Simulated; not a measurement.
# YbLiK2F6, PBE +U: a self-consistent calculation at fixed positions

Program: an electronic-structure code (development build), plane waves with its own PAW datasets. The cell is a known structure type with other elements put in, at an estimated volume. It was generated, and needn't be a real material.

## Input

Lengths are in Å, energies in eV and positions fractional. Keys for the starting density, mixing and convergence are left out.

```yaml
crystal:
  lattice:
    - [0.0, 4.24420565, 4.24420565]
    - [4.24420565, 0.0, 4.24420565]
    - [4.24420565, 4.24420565, 0.0]
  atoms:
    - { symbol: Yb, position: [0.0, 0.0, 0.0], spin: 1.0 }
    - { symbol: Li, position: [0.5, 0.5, 0.5] }
    - { symbol: K, position: [0.25, 0.25, 0.25] }
    - { symbol: K, position: [0.75, 0.75, 0.75] }
    - { symbol: F, position: [0.741505734, 0.258494266, 0.258494266] }
    - { symbol: F, position: [0.258494266, 0.741505734, 0.741505734] }
    - { symbol: F, position: [0.258494266, 0.741505734, 0.258494266] }
    - { symbol: F, position: [0.741505734, 0.258494266, 0.741505734] }
    - { symbol: F, position: [0.258494266, 0.258494266, 0.741505734] }
    - { symbol: F, position: [0.741505734, 0.741505734, 0.258494266] }
kpoints:
  mp_grid: { grid: [4, 4, 4], shift: [0.0, 0.0, 0.0] }
magnetization:
  spin_polarized: true
scf:
  occupations: { method: fermi_dirac }
hamiltonian:
  pseudopotentials: { kind: paw }
  xc: pbe
  hubbard:
    projectors: all-electron-ortho-atomic
    sites: [{ species: Yb, l: f, u_eff: 6.96 }]
basis:
  ecutwfc: 420
```

## Result

- Free energy: -21940.0213 eV per cell, -2194.0021 eV per atom (its zero depends on the PAW datasets)
- Energy extrapolated to zero smearing: -21940.0213 eV per cell
- Valence electrons: 87
- k-points at the start of the run: 36 (the crystal's symmetry wasn't imposed)
- Spin: collinear
- Total spin moment of the cell: about 1.0 μB

Electrons near each atom are the smooth valence density's integral over a sphere (radii in Å: Yb 1.40, Li 1.40, K 1.40, F 0.96). The spheres may overlap, only waves up to 11 Å⁻¹ are summed, and the values aren't ionic charges. The spin moments are the program's own, from other spheres that don't overlap.

| Atom | Electrons | Spin moment, μB |
|---|---|---|
| Yb 1 | 22.03 | 0.98 |
| Li 2 | 3.29 | 0.00 |
| K 3 | 7.81 | 0.00 |
| K 4 | 7.81 | 0.00 |
| F 5 | 6.71 | 0.00 |
| F 6 | 6.71 | 0.00 |
| F 7 | 6.71 | 0.00 |
| F 8 | 6.71 | 0.00 |
| F 9 | 6.71 | 0.00 |
| F 10 | 6.71 | 0.00 |

Eigenvalues of the Hubbard occupation matrices (spin up; spin down):

- Yb 1 4f: 1.00 1.00 1.00 1.00 1.00 1.00 1.00; 0.02 1.00 1.00 1.00 1.00 1.00 1.00

Long-wave Fourier components of the smooth valence density, as its integral over the cell times exp(-iG·r), in electrons:

| h k l | d, Å | Re | Im |
|---|---|---|---|
| 0 0 1 | 4.901 | 15.6 | 0.00 |
| 0 1 0 | 4.901 | 15.6 | 0.00 |
| 1 0 0 | 4.901 | 15.6 | 0.00 |
| 1 1 1 | 4.901 | 15.6 | 0.00 |
| 0 1 1 | 4.244 | 21.1 | 0.00 |
| 1 0 1 | 4.244 | 21.1 | 0.00 |
| 1 1 0 | 4.244 | 21.1 | 0.00 |
| 0 1 -1 | 3.001 | 17.2 | 0.00 |
| 1 0 -1 | 3.001 | 17.2 | 0.00 |
| 1 1 2 | 3.001 | 17.2 | 0.00 |
| 1 2 1 | 3.001 | 17.2 | 0.00 |
| 1 -1 0 | 3.001 | 17.2 | 0.00 |
| 2 1 1 | 3.001 | 17.2 | 0.00 |
| 1 1 -1 | 2.559 | 13.5 | 0.00 |

This state isn't known to be the ground state.
